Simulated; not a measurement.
# ZrSrO3, r2SCAN: a self-consistent calculation at fixed positions

Program: an electronic-structure code (development build), plane waves with its own PAW datasets. The cell is a known structure type with other elements put in, then strained and with its atoms displaced. It was generated, and needn't be a real material.

## Input

Lengths are in Å, energies in eV and positions fractional. Keys for the starting density, mixing and convergence are left out.

```yaml
crystal:
  lattice:
    - [4.106812, -0.021222, 0.014627]
    - [-0.021222, 4.154446, -0.070747]
    - [0.014627, -0.070747, 4.144011]
  atoms:
    - { symbol: Zr, position: [0.982455, 0.997051, 0.022454] }
    - { symbol: Sr, position: [0.513647, 0.515145, 0.499162] }
    - { symbol: O, position: [0.498707, 0.989175, 0.042129] }
    - { symbol: O, position: [0.011206, 0.48446, 0.008527] }
    - { symbol: O, position: [0.972824, 0.006642, 0.492365] }
kpoints:
  mp_grid: { grid: [5, 4, 4], shift: [0.0, 0.0, 0.5] }
magnetization:
  spin_polarized: false
scf:
  occupations: { method: fermi_dirac, width: 0.0753 }
  lower_state_search: "off"
hamiltonian:
  pseudopotentials: { kind: paw }
  xc: r2scan
basis:
  ecutwfc: 500
```

## Result

- Free energy: -9465.5566 eV per cell, -1893.1113 eV per atom (its zero depends on the PAW datasets)
- Energy extrapolated to zero smearing: -9465.5566 eV per cell
- Valence electrons: 40
- k-points at the start of the run: 40
- Spin: not polarised

Electrons near each atom are the smooth valence density's integral over a sphere (radii in Å: Zr 1.40, Sr 1.40, O 0.95). The spheres may overlap, only waves up to 11 Å⁻¹ are summed, and the values aren't ionic charges.

| Atom | Electrons |
|---|---|
| Zr 1 | 10.66 |
| Sr 2 | 7.96 |
| O 3 | 5.80 |
| O 4 | 5.77 |
| O 5 | 5.80 |

Long-wave Fourier components of the smooth valence density, as the integral over the cell of the density times exp(-iG·r), in electrons:

| h k l | d, Å | Re | Im |
|---|---|---|---|
| 0 1 0 | 4.152 | 6.93 | 0.36 |
| 0 0 1 | 4.142 | 6.63 | -3.10 |
| 1 0 0 | 4.107 | 6.75 | 1.89 |
| 0 1 -1 | 2.984 | 5.54 | 1.69 |
| 1 -1 0 | 2.935 | 5.63 | 2.58 |
| 1 0 1 | 2.926 | 5.86 | -0.93 |
| 1 0 -1 | 2.906 | 5.60 | -0.84 |
| 1 1 0 | 2.905 | 5.45 | 0.04 |
| 0 1 1 | 2.884 | 5.40 | -2.20 |
| 1 -1 1 | 2.428 | -10.2 | 0.82 |
| 1 1 -1 | 2.400 | -10.3 | -0.09 |
| 1 -1 -1 | 2.363 | -10.2 | 0.04 |
| 1 1 1 | 2.358 | -10.1 | 0.66 |
| 0 2 0 | 2.076 | 15.5 | 0.47 |

This state isn't known to be the ground state.
